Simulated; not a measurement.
# Ru2AlNb, a composed functional: a self-consistent calculation at fixed positions

Program: an electronic-structure code (development build), plane waves with its own PAW datasets. The cell is a crystal's, with a point defect. It was generated, and needn't be a real material.

## Input

Lengths are in Å, energies in eV and positions fractional. Keys for the starting density, mixing and convergence are left out.

```yaml
crystal:
  lattice:
    - [0.040398, 3.150464, 3.135977]
    - [3.118167, 0.051653, 3.124722]
    - [3.183043, 3.204085, -0.013222]
  atoms:
    - { symbol: Ru, position: [0.251881, 0.255817, 0.244902] }
    - { symbol: Al, position: [0.768384, 0.727338, 0.765742] }
    - { symbol: Ru, position: [0.972659, 0.060584, 0.970793] }
    - { symbol: Nb, position: [0.489844, 0.550662, 0.435786] }
kpoints:
  mp_grid: { grid: [3, 3, 3], shift: [0, 0, 0] }
magnetization:
  spin_polarized: false
scf:
  occupations: { method: fermi_dirac, width: 0.0368 }
hamiltonian:
  pseudopotentials: { kind: paw }
  xc:
    exchange: hjs_pbesol
    correlation: pbesol
    exx: { coeff: 0.339, omega: 0.252 }
basis:
  ecutwfc: 420
```

## Result

The hybrid ran on the mesh above. Its free energy and density were then corrected to a 5×5×5 mesh, by adding the change that a PBEsol run showed between the two meshes.

- Free energy: -16732.8677 eV per cell, -4183.2169 eV per atom (its zero depends on the PAW datasets)
- Valence electrons: 48
- k-points at the start of the run: 14
- Spin: not polarised

Electrons near each atom are the smooth valence density's integral over a sphere (radii in Å: Ru 1.40, Al 1.40, Nb 1.40). The spheres may overlap, only waves up to 11 Å⁻¹ are summed, and the values aren't ionic charges.

| Atom | Electrons |
|---|---|
| Ru 1 | 15.28 |
| Al 2 | 2.51 |
| Ru 3 | 15.25 |
| Nb 4 | 11.46 |

Long-wave Fourier components of the smooth valence density, as the integral over the cell of the density times exp(-iG·r), in electrons:

| h k l | d, Å | Re | Im |
|---|---|---|---|
| 0 0 1 | 3.676 | 4.09 | -11.5 |
| 1 1 1 | 3.655 | 3.33 | 8.73 |
| 1 0 0 | 3.593 | 2.96 | -8.79 |
| 0 1 0 | 3.576 | 2.14 | -11.8 |
| 1 0 1 | 3.150 | 5.11 | 6.78 |
| 1 1 0 | 3.137 | 6.05 | -3.48 |
| 0 1 1 | 3.129 | 6.25 | -1.37 |
| 1 1 2 | 2.258 | 17.6 | 3.57 |
| 1 0 -1 | 2.224 | 17.6 | -1.84 |
| 0 1 -1 | 2.223 | 15.6 | -6.98 |
| 2 1 1 | 2.222 | 17.7 | 1.72 |
| 1 2 1 | 2.207 | 16.9 | -3.69 |
| 1 -1 0 | 2.184 | 15.9 | 5.18 |
| 1 0 2 | 1.917 | 2.15 | 5.60 |

This state isn't known to be the ground state.
